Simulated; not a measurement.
# F5ReK2, PBE: a self-consistent calculation at fixed positions

Program: an electronic-structure code (development build), plane waves with its own PAW datasets. The cell is a crystal's, with a point defect. It was generated, and needn't be a real material.

## Input

Lengths are in Å, energies in eV and positions fractional. Keys for the starting density, mixing and convergence are left out.

```yaml
crystal:
  lattice:
    - [2.989001, 5.115708, -0.019744]
    - [-3.028962, 5.13878, -0.006296]
    - [-0.010548, -0.011792, 4.703021]
  atoms:
    - { symbol: F, position: [0.174309, 0.668977, 0.743329] }
    - { symbol: F, position: [0.6804, 0.153377, 0.770652] }
    - { symbol: F, position: [0.84972, 0.316416, 0.226081] }
    - { symbol: F, position: [0.33202, 0.838821, 0.220213] }
    - { symbol: F, position: [0.851876, 0.812353, 0.228555] }
    - { symbol: Re, position: [0.996704, 0.00559, 0.00877] }
    - { symbol: K, position: [0.331146, 0.328901, 0.27227] }
    - { symbol: K, position: [0.671901, 0.685227, 0.702287] }
kpoints:
  mp_grid: { grid: [4, 4, 4], shift: [0.0, 0.5, 0.0] }
magnetization:
  spin_polarized: false
scf:
  occupations: { method: fermi_dirac }
  lower_state_search: "off"
hamiltonian:
  pseudopotentials: { kind: paw }
  xc: pbe
basis:
  ecutwfc: 420
```

## Result

- Free energy: -17987.3514 eV per cell, -2248.4189 eV per atom (its zero depends on the PAW datasets)
- Energy extrapolated to zero smearing: -17987.1560 eV per cell
- Valence electrons: 68
- k-points at the start of the run: 32
- Spin: not polarised

Electrons near each atom are the smooth valence density's integral over a sphere (radii in Å: F 0.96, Re 1.40, K 1.40). The spheres may overlap, only waves up to 11 Å⁻¹ are summed, and the values aren't ionic charges.

| Atom | Electrons |
|---|---|
| F 1 | 6.67 |
| F 2 | 6.71 |
| F 3 | 6.73 |
| F 4 | 6.70 |
| F 5 | 6.69 |
| Re 6 | 13.80 |
| K 7 | 7.80 |
| K 8 | 7.81 |

Long-wave Fourier components of the smooth valence density, as its integral over the cell times exp(-iG·r), in electrons:

| h k l | d, Å | Re | Im |
|---|---|---|---|
| 0 1 0 | 5.208 | 9.52 | 5.97 |
| 1 0 0 | 5.173 | 9.75 | 5.23 |
| 1 1 0 | 5.127 | 13.6 | 5.64 |
| 0 0 1 | 4.703 | 11.8 | -7.03 |
| 0 1 1 | 3.493 | 6.00 | -3.62 |
| 1 0 -1 | 3.491 | 15.8 | 4.84 |
| 0 1 -1 | 3.488 | 16.7 | 1.30 |
| 1 1 -1 | 3.474 | 17.4 | -2.81 |
| 1 0 1 | 3.469 | 5.03 | -3.42 |
| 1 1 1 | 3.457 | 5.39 | 2.61 |
| 1 -1 0 | 3.009 | 1.83 | 1.45 |
| 1 2 0 | 2.982 | 12.6 | -2.35 |
| 2 1 0 | 2.962 | 12.4 | -0.62 |
| 0 2 0 | 2.604 | -11.9 | 2.74 |

This state isn't known to be the ground state.
